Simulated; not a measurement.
# ZrIr, PBE0: a self-consistent calculation at fixed positions

Program: an electronic-structure code (development build), plane waves with its own PAW datasets. The cell matches entry 1523583 of the Crystallography Open Database, at 1.048 times its volume per atom.

## Input

Lengths are in Å, energies in eV and positions fractional. Keys for the starting density, mixing and convergence are left out.

```yaml
crystal:
  lattice:
    - [3.370542, 0.0, 0.0]
    - [0.0, 3.370542, 0.0]
    - [0.0, 0.0, 3.370542]
  atoms:
    - { symbol: Zr, position: [0.5, 0.5, 0.5] }
    - { symbol: Ir, position: [0.0, 0.0, 0.0] }
kpoints:
  mp_grid: { grid: [3, 3, 3], shift: [0, 0, 0] }
magnetization:
  spin_polarized: false
scf:
  occupations: { method: cold, width: 0.1036 }
hamiltonian:
  pseudopotentials: { kind: paw }
  xc: pbe0
basis:
  ecutwfc: 420
```

## Result

The hybrid ran on the mesh above. Its free energy and density were then corrected to a 5×5×5 mesh, by adding the change that a PBE run showed between the two meshes.

- Free energy: -16121.4406 eV per cell, -8060.7203 eV per atom (its zero depends on the PAW datasets)
- Valence electrons: 29
- k-points at the start of the run: 4
- Spin: not polarised

Electrons near each atom are the smooth valence density's integral over a sphere (radii in Å: Zr 1.40, Ir 1.40). The spheres may overlap, only waves up to 11 Å⁻¹ are summed, and the values aren't ionic charges.

| Atom | Electrons |
|---|---|
| Zr 1 | 9.94 |
| Ir 2 | 15.94 |

Long-wave Fourier components of the smooth valence density, as its integral over the cell times exp(-iG·r), in electrons:

| h k l | d, Å | Re | Im |
|---|---|---|---|
| 0 0 1 | 3.370 | 4.45 | 0.00 |
| 0 1 0 | 3.370 | 4.45 | 0.00 |
| 1 0 0 | 3.370 | 4.45 | 0.00 |
| 0 1 1 | 2.383 | 11.8 | 0.00 |
| 0 1 -1 | 2.383 | 11.8 | 0.00 |
| 1 0 1 | 2.383 | 11.8 | 0.00 |
| 1 0 -1 | 2.383 | 11.8 | 0.00 |
| 1 1 0 | 2.383 | 11.8 | 0.00 |
| 1 -1 0 | 2.383 | 11.8 | 0.00 |
| 1 1 1 | 1.946 | 2.32 | 0.00 |
| 1 1 -1 | 1.946 | 2.32 | 0.00 |
| 1 -1 1 | 1.946 | 2.32 | 0.00 |
| 1 -1 -1 | 1.946 | 2.32 | 0.00 |
| 0 0 2 | 1.685 | 6.00 | 0.00 |

A later search on this cell and these settings reached a state 38 meV per atom lower, so the state above isn't the ground state.
